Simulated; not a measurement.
# RhP2F6, PBEsol: a self-consistent calculation at fixed positions

Program: an electronic-structure code (development build), plane waves with its own PAW datasets. The cell is a known structure type with other elements put in, at an estimated volume. It was generated, and needn't be a real material.

## Input

Lengths are in Å, energies in eV and positions fractional. Keys for the starting density, mixing and convergence are left out.

```yaml
crystal:
  lattice:
    - [3.211729, 5.562875, 0.0]
    - [-3.211729, 5.562875, 0.0]
    - [0.0, 0.0, 4.997803]
  atoms:
    - { symbol: Rh, position: [0.0, 0.0, 0.0] }
    - { symbol: P, position: [0.6667, 0.6666, 0.703] }
    - { symbol: P, position: [0.3333, 0.3334, 0.297] }
    - { symbol: F, position: [0.3126, 0.8437, 0.2324] }
    - { symbol: F, position: [0.8437, 0.3126, 0.2324] }
    - { symbol: F, position: [0.8437, 0.8437, 0.2324] }
    - { symbol: F, position: [0.1563, 0.1563, 0.7676] }
    - { symbol: F, position: [0.1563, 0.6874, 0.7676] }
    - { symbol: F, position: [0.6874, 0.1563, 0.7676] }
kpoints:
  mp_grid: { grid: [3, 3, 4], shift: [0.0, 0.0, 0.5] }
magnetization:
  spin_polarized: false
scf:
  occupations: { method: fermi_dirac }
  lower_state_search: "off"
hamiltonian:
  pseudopotentials: { kind: paw }
  xc: pbesol
basis:
  ecutwfc: 420
```

## Result

- Free energy: -12605.9344 eV per cell, -1400.6594 eV per atom (its zero depends on the PAW datasets)
- Energy extrapolated to zero smearing: -12605.7114 eV per cell
- Valence electrons: 69
- k-points at the start of the run: 12
- Spin: not polarised

Electrons near each atom are the smooth valence density's integral over a sphere (radii in Å: Rh 1.40, P 1.39, F 0.96). The spheres may overlap, only waves up to 11 Å⁻¹ are summed, and the values aren't ionic charges.

| Atom | Electrons |
|---|---|
| Rh 1 | 15.92 |
| P 2 | 3.32 |
| P 3 | 3.32 |
| F 4 | 6.54 |
| F 5 | 6.54 |
| F 6 | 6.54 |
| F 7 | 6.54 |
| F 8 | 6.54 |
| F 9 | 6.54 |

Long-wave Fourier components of the smooth valence density, as its integral over the cell times exp(-iG·r), in electrons:

| h k l | d, Å | Re | Im |
|---|---|---|---|
| 0 1 0 | 5.563 | 20.6 | 0.00 |
| 1 0 0 | 5.563 | 20.6 | 0.00 |
| 1 1 0 | 5.563 | 20.6 | 0.00 |
| 0 0 1 | 4.998 | 16.3 | 0.00 |
| 0 1 1 | 3.718 | 18.8 | 0.00 |
| 0 1 -1 | 3.718 | 8.38 | 0.00 |
| 1 0 1 | 3.718 | 18.8 | 0.00 |
| 1 0 -1 | 3.718 | 8.38 | 0.00 |
| 1 1 1 | 3.718 | 8.38 | 0.00 |
| 1 1 -1 | 3.718 | 18.8 | 0.00 |
| 1 2 0 | 3.212 | 3.54 | 0.00 |
| 1 -1 0 | 3.212 | 3.54 | 0.00 |
| 2 1 0 | 3.212 | 3.54 | 0.00 |
| 0 2 0 | 2.781 | -6.70 | 0.00 |

This state isn't known to be the ground state.
